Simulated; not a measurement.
# Au4Hf2In2GaSb, PBE: a self-consistent calculation at fixed positions

Program: an electronic-structure code (development build), plane waves with its own PAW datasets. The cell is a stack of two films. It was generated, and needn't be a real material.

## Input

Lengths are in Å, energies in eV and positions fractional. Keys for the starting density, mixing and convergence are left out.

```yaml
crystal:
  lattice:
    - [4.422842, -0.007323, 0.041196]
    - [2.217763, -3.862666, -0.007189]
    - [0.111754, 0.087041, 12.194752]
  atoms:
    - { symbol: Au, position: [0.580444, 0.328113, 0.212419] }
    - { symbol: Au, position: [0.89982, 0.631719, 0.53408] }
    - { symbol: Au, position: [0.940687, 0.621712, 0.028208] }
    - { symbol: Au, position: [0.261141, 0.961479, 0.371894] }
    - { symbol: Hf, position: [0.255317, 0.999908, 0.128324] }
    - { symbol: Hf, position: [0.560124, 0.385367, 0.457121] }
    - { symbol: In, position: [0.896508, 0.6511, 0.284996] }
    - { symbol: In, position: [0.256168, 0.016003, 0.613428] }
    - { symbol: Ga, position: [0.556982, 0.415418, 0.78004] }
    - { symbol: Sb, position: [0.878043, 0.763888, 0.857047] }
kpoints:
  mp_grid: { grid: [5, 5, 2], shift: [0.0, 0.5, 0.0] }
magnetization:
  spin_polarized: false
scf:
  occupations: { method: fermi_dirac }
  lower_state_search: "off"
hamiltonian:
  pseudopotentials: { kind: paw }
  xc: pbe
basis:
  ecutwfc: 420
```

## Result

- Free energy: -105500.9109 eV per cell, -10550.0911 eV per atom (its zero depends on the PAW datasets)
- Energy extrapolated to zero smearing: -105500.8381 eV per cell
- Valence electrons: 182
- k-points at the start of the run: 26
- Spin: not polarised

Electrons near each atom are the smooth valence density's integral over a sphere (radii in Å: Au 1.40, Hf 1.40, In 1.40, Ga 1.40, Sb 1.40). The spheres may overlap, only waves up to 11 Å⁻¹ are summed, and the values aren't ionic charges.

| Atom | Electrons |
|---|---|
| Au 1 | 18.16 |
| Au 2 | 18.22 |
| Au 3 | 18.29 |
| Au 4 | 18.21 |
| Hf 5 | 23.97 |
| Hf 6 | 24.27 |
| In 7 | 11.80 |
| In 8 | 11.62 |
| Ga 9 | 11.89 |
| Sb 10 | 13.57 |

Long-wave Fourier components of the smooth valence density, as its integral over the cell times exp(-iG·r), in electrons:

| h k l | d, Å | Re | Im |
|---|---|---|---|
| 0 0 1 | 12.192 | -16.0 | -35.7 |
| 0 0 2 | 6.096 | 12.1 | -4.34 |
| 0 0 3 | 4.064 | -31.8 | -14.3 |
| 0 1 0 | 3.859 | -11.9 | 9.73 |
| 1 1 0 | 3.843 | -0.91 | -7.57 |
| 1 0 0 | 3.831 | -3.14 | 1.02 |
| 0 1 -1 | 3.694 | 18.4 | 22.0 |
| 1 0 1 | 3.679 | 3.81 | 5.52 |
| 1 1 1 | 3.674 | -29.9 | -0.59 |
| 0 1 1 | 3.664 | 1.00 | 0.55 |
| 1 1 -1 | 3.656 | -1.69 | 11.0 |
| 1 0 -1 | 3.631 | 32.4 | -8.88 |
| 0 1 -2 | 3.282 | -5.15 | 28.2 |
| 1 0 2 | 3.278 | -3.24 | -3.29 |

This state isn't known to be the ground state.
